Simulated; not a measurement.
# Na5Pt, a composed functional: a self-consistent calculation at fixed positions

Program: an electronic-structure code (development build), plane waves with its own PAW datasets. The cell is a known structure type with other elements put in, at an estimated volume. It was generated, and needn't be a real material.

## Input

Lengths are in Å, energies in eV and positions fractional. Keys for the starting density, mixing and convergence are left out.

```yaml
crystal:
  lattice:
    - [0.0, 3.871453, 3.871453]
    - [3.871453, 0.0, 3.871453]
    - [3.871453, 3.871453, 0.0]
  atoms:
    - { symbol: Na, position: [0.625, 0.625, 0.625] }
    - { symbol: Na, position: [0.125, 0.625, 0.625] }
    - { symbol: Na, position: [0.625, 0.625, 0.125] }
    - { symbol: Na, position: [0.625, 0.125, 0.625] }
    - { symbol: Pt, position: [0.0, 0.0, 0.0] }
    - { symbol: Na, position: [0.25, 0.25, 0.25] }
kpoints:
  mp_grid: { grid: [4, 4, 4], shift: [0.0, 0.0, 0.0] }
magnetization:
  spin_polarized: false
scf:
  occupations: { method: methfessel_paxton, width: 0.0862 }
  lower_state_search: "off"
hamiltonian:
  pseudopotentials: { kind: paw }
  xc: { exchange: { slater: 0.5, pbe: 0.5 }, correlation: pbe }
basis:
  ecutwfc: 420
```

## Result

- Free energy: -19690.0027 eV per cell, -3281.6671 eV per atom (its zero depends on the PAW datasets)
- Energy extrapolated to zero smearing: -19690.0001 eV per cell
- Valence electrons: 63
- k-points at the start of the run: 8
- Spin: not polarised

Electrons near each atom are the smooth valence density's integral over a sphere (radii in Å: Na 1.40, Pt 1.40). The spheres may overlap, only waves up to 11 Å⁻¹ are summed, and the values aren't ionic charges.

| Atom | Electrons |
|---|---|
| Na 1 | 8.46 |
| Na 2 | 8.46 |
| Na 3 | 8.46 |
| Na 4 | 8.46 |
| Pt 5 | 16.77 |
| Na 6 | 8.36 |

Long-wave Fourier components of the smooth valence density, as its integral over the cell times exp(-iG·r), in electrons:

| h k l | d, Å | Re | Im |
|---|---|---|---|
| 0 0 1 | 4.470 | 3.67 | 3.10 |
| 0 1 0 | 4.470 | 3.67 | 3.10 |
| 1 0 0 | 4.470 | 3.67 | 3.10 |
| 1 1 1 | 4.470 | 3.67 | -3.10 |
| 0 1 1 | 3.872 | 5.96 | 0.00 |
| 1 0 1 | 3.872 | 5.96 | 0.00 |
| 1 1 0 | 3.872 | 5.96 | 0.00 |
| 1 2 1 | 2.737 | 16.2 | 0.00 |
| 2 1 1 | 2.737 | 16.2 | 0.00 |
| 0 1 -1 | 2.737 | 16.2 | 0.00 |
| 1 0 -1 | 2.737 | 16.2 | 0.00 |
| 1 1 2 | 2.737 | 16.2 | 0.00 |
| 1 -1 0 | 2.737 | 16.2 | 0.00 |
| 1 1 -1 | 2.335 | 16.3 | -14.2 |

This state isn't known to be the ground state.
